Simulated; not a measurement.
# Ga2SiMn3In3, a composed functional: a self-consistent calculation at fixed positions

Program: an electronic-structure code (development build), plane waves with its own PAW datasets. The cell is a known structure type with other elements put in, at an estimated volume. It was generated, and needn't be a real material.

## Input

Lengths are in Å, energies in eV and positions fractional. Keys for the starting density, mixing and convergence are left out.

```yaml
crystal:
  lattice:
    - [6.908117, 0.0, 0.0]
    - [-3.454059, 5.98261, 0.0]
    - [0.0, 0.0, 4.217441]
  atoms:
    - { symbol: Ga, position: [0.3333, 0.6667, 0.0] }
    - { symbol: Ga, position: [0.6667, 0.3333, 0.0] }
    - { symbol: Si, position: [0.0, 0.0, 0.5] }
    - { symbol: Mn, position: [0.257, 0.0, 0.0] }
    - { symbol: Mn, position: [0.743, 0.743, 0.0] }
    - { symbol: Mn, position: [0.0, 0.257, 0.0] }
    - { symbol: In, position: [0.563, 0.0, 0.5] }
    - { symbol: In, position: [0.437, 0.437, 0.5] }
    - { symbol: In, position: [0.0, 0.563, 0.5] }
kpoints:
  mp_grid: { grid: [3, 3, 4], shift: [0.0, 0.0, 0.5] }
magnetization:
  spin_polarized: false
scf:
  occupations: { method: fermi_dirac, width: 0.0154 }
  lower_state_search: "off"
hamiltonian:
  pseudopotentials: { kind: paw }
  xc: { exchange: { slater: 0.63, rpw86: 0.37 }, correlation: pbe }
basis:
  ecutwfc: 420
```

## Result

- Free energy: -36098.1482 eV per cell, -4010.9054 eV per atom (its zero depends on the PAW datasets)
- Energy extrapolated to zero smearing: -36098.1399 eV per cell
- Valence electrons: 114
- k-points at the start of the run: 8
- Spin: not polarised

Electrons near each atom are the smooth valence density's integral over a sphere (radii in Å: Ga 1.40, Si 1.40, Mn 1.40, In 1.40). The spheres may overlap, only waves up to 11 Å⁻¹ are summed, and the values aren't ionic charges.

| Atom | Electrons |
|---|---|
| Ga 1 | 12.08 |
| Ga 2 | 12.08 |
| Si 3 | 3.03 |
| Mn 4 | 14.21 |
| Mn 5 | 14.21 |
| Mn 6 | 14.21 |
| In 7 | 11.37 |
| In 8 | 11.37 |
| In 9 | 11.37 |

Long-wave Fourier components of the smooth valence density, as its integral over the cell times exp(-iG·r), in electrons:

| h k l | d, Å | Re | Im |
|---|---|---|---|
| 0 1 0 | 5.983 | -5.77 | 0.00 |
| 1 0 0 | 5.983 | -5.77 | 0.00 |
| 1 -1 0 | 5.983 | -5.78 | 0.00 |
| 0 0 1 | 4.217 | 27.4 | 0.00 |
| 1 1 0 | 3.454 | -0.94 | -11.0 |
| 1 -2 0 | 3.454 | -0.94 | -11.0 |
| 2 -1 0 | 3.454 | -0.94 | 11.0 |
| 0 1 1 | 3.447 | 6.12 | 0.00 |
| 0 1 -1 | 3.447 | 6.12 | 0.00 |
| 1 0 1 | 3.447 | 6.12 | 0.00 |
| 1 0 -1 | 3.447 | 6.12 | 0.00 |
| 1 -1 1 | 3.447 | 6.11 | 0.00 |
| 1 -1 -1 | 3.447 | 6.11 | 0.00 |
| 0 2 0 | 2.991 | -0.23 | 0.00 |

This state isn't known to be the ground state.
